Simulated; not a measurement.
# Rh4Ba2Pb8, a composed functional: a self-consistent calculation at fixed positions

Program: an electronic-structure code (development build), plane waves with its own PAW datasets. The cell is a known structure type with other elements put in, then strained and with its atoms displaced. It was generated, and needn't be a real material.

## Input

Lengths are in Å, energies in eV and positions fractional. Keys for the starting density, mixing and convergence are left out.

```yaml
crystal:
  lattice:
    - [8.679148, 0.18584, 0.034957]
    - [0.18584, 8.763659, 0.123246]
    - [0.018633, 0.065693, 4.692005]
  atoms:
    - { symbol: Rh, position: [0.278804, 0.28357, 0.011476] }
    - { symbol: Rh, position: [0.218774, 0.793744, 0.454186] }
    - { symbol: Rh, position: [0.715862, 0.714409, 0.969779] }
    - { symbol: Rh, position: [0.769102, 0.223656, 0.510435] }
    - { symbol: Ba, position: [0.000668, 0.010421, 0.995276] }
    - { symbol: Ba, position: [0.487336, 0.509293, 0.509118] }
    - { symbol: Pb, position: [0.825952, 0.401981, 0.990109] }
    - { symbol: Pb, position: [0.074997, 0.349168, 0.525748] }
    - { symbol: Pb, position: [0.161654, 0.571119, 0.944886] }
    - { symbol: Pb, position: [0.899393, 0.673909, 0.493578] }
    - { symbol: Pb, position: [0.328634, 0.089747, 0.52748] }
    - { symbol: Pb, position: [0.607412, 0.135258, 0.026078] }
    - { symbol: Pb, position: [0.658393, 0.903004, 0.485663] }
    - { symbol: Pb, position: [0.406807, 0.828637, 0.991423] }
kpoints:
  mp_grid: { grid: [2, 2, 4], shift: [0.0, 0.0, 0.0] }
magnetization:
  spin_polarized: false
scf:
  occupations: { method: fermi_dirac }
  lower_state_search: "off"
hamiltonian:
  pseudopotentials: { kind: paw }
  xc: { exchange: r2scan, correlation: pbe }
basis:
  ecutwfc: 500
```

## Result

- Free energy: -132941.0342 eV per cell, -9495.7882 eV per atom (its zero depends on the PAW datasets)
- Energy extrapolated to zero smearing: -132940.9119 eV per cell
- Valence electrons: 200
- k-points at the start of the run: 12
- Spin: not polarised

Electrons near each atom are the smooth valence density's integral over a sphere (radii in Å: Rh 1.40, Ba 1.40, Pb 1.40). The spheres may overlap, only waves up to 11 Å⁻¹ are summed, and the values aren't ionic charges.

| Atom | Electrons |
|---|---|
| Rh 1 | 16.20 |
| Rh 2 | 16.19 |
| Rh 3 | 16.24 |
| Rh 4 | 16.22 |
| Ba 5 | 7.37 |
| Ba 6 | 7.37 |
| Pb 7 | 12.11 |
| Pb 8 | 12.12 |
| Pb 9 | 12.12 |
| Pb 10 | 12.12 |
| Pb 11 | 12.08 |
| Pb 12 | 12.11 |
| Pb 13 | 12.16 |
| Pb 14 | 12.11 |

Long-wave Fourier components of the smooth valence density, as its integral over the cell times exp(-iG·r), in electrons:

| h k l | d, Å | Re | Im |
|---|---|---|---|
| 0 1 0 | 8.755 | 0.56 | 0.76 |
| 1 0 0 | 8.673 | -0.56 | 2.00 |
| 1 1 0 | 6.297 | -24.1 | -2.97 |
| 1 -1 0 | 6.035 | -24.1 | 3.57 |
| 0 0 1 | 4.691 | -0.16 | 4.30 |
| 0 2 0 | 4.378 | -36.4 | 2.71 |
| 2 0 0 | 4.337 | -44.5 | -2.63 |
| 0 1 1 | 4.183 | -10.5 | -7.40 |
| 1 0 1 | 4.138 | -12.7 | 2.27 |
| 1 0 -1 | 4.114 | -10.3 | -2.57 |
| 0 1 -1 | 4.088 | -13.3 | 4.03 |
| 1 2 0 | 3.977 | 11.4 | -1.43 |
| 2 1 0 | 3.953 | 5.16 | 0.69 |
| 1 -2 0 | 3.843 | -11.1 | -7.13 |

This state isn't known to be the ground state.
